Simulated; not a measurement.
# Cu2Ce2Sn2, PBE: a self-consistent calculation at fixed positions

Program: an electronic-structure code (development build), plane waves with its own PAW datasets. The cell is strained, with displaced atoms. It was generated, and needn't be a real material.

## Input

Lengths are in Å, energies in eV and positions fractional. Keys for the starting density, mixing and convergence are left out.

```yaml
crystal:
  lattice:
    - [2.395209, 4.115159, 0.02671]
    - [-2.308783, 4.065261, 0.041203]
    - [-0.024873, 0.067288, 7.562245]
  atoms:
    - { symbol: Cu, position: [0.361694, 0.28591, 0.262568] }
    - { symbol: Cu, position: [0.642786, 0.676468, 0.761141] }
    - { symbol: Ce, position: [0.975974, 0.016533, 0.992883] }
    - { symbol: Ce, position: [0.023028, 0.004987, 0.48707] }
    - { symbol: Sn, position: [0.346914, 0.349564, 0.726754] }
    - { symbol: Sn, position: [0.638389, 0.671683, 0.229671] }
kpoints:
  mp_grid: { grid: [5, 5, 3], shift: [0.0, 0.0, 0.0] }
magnetization:
  spin_polarized: false
scf:
  occupations: { method: fermi_dirac }
  lower_state_search: "off"
hamiltonian:
  pseudopotentials: { kind: paw }
  xc: pbe
basis:
  ecutwfc: 420
```

## Result

- Free energy: -38452.5373 eV per cell, -6408.7562 eV per atom (its zero depends on the PAW datasets)
- Energy extrapolated to zero smearing: -38452.2747 eV per cell
- Valence electrons: 90
- k-points at the start of the run: 38
- Spin: not polarised

Electrons near each atom are the smooth valence density's integral over a sphere (radii in Å: Cu 1.40, Ce 1.40, Sn 1.40). The spheres may overlap, only waves up to 11 Å⁻¹ are summed, and the values aren't ionic charges.

| Atom | Electrons |
|---|---|
| Cu 1 | 18.48 |
| Cu 2 | 18.44 |
| Ce 3 | 9.28 |
| Ce 4 | 9.30 |
| Sn 5 | 12.38 |
| Sn 6 | 12.42 |

Long-wave Fourier components of the smooth valence density, as its integral over the cell times exp(-iG·r), in electrons:

| h k l | d, Å | Re | Im |
|---|---|---|---|
| 0 0 1 | 7.561 | -0.37 | -0.39 |
| 1 0 0 | 4.115 | -19.6 | -0.24 |
| 1 1 0 | 4.089 | -10.2 | -2.50 |
| 0 1 0 | 4.040 | -8.11 | -1.50 |
| 0 0 2 | 3.781 | -37.7 | 1.05 |
| 1 1 1 | 3.623 | 9.42 | -0.15 |
| 1 0 1 | 3.619 | -9.31 | 6.46 |
| 1 0 -1 | 3.610 | 9.59 | 4.82 |
| 0 1 1 | 3.585 | -13.4 | -0.81 |
| 1 1 -1 | 3.571 | -8.69 | -6.03 |
| 0 1 -1 | 3.542 | 13.4 | 8.63 |
| 1 1 2 | 2.800 | 27.6 | 1.30 |
| 1 0 2 | 2.788 | 34.2 | 0.92 |
| 0 1 2 | 2.780 | 25.1 | 1.81 |

This state isn't known to be the ground state.
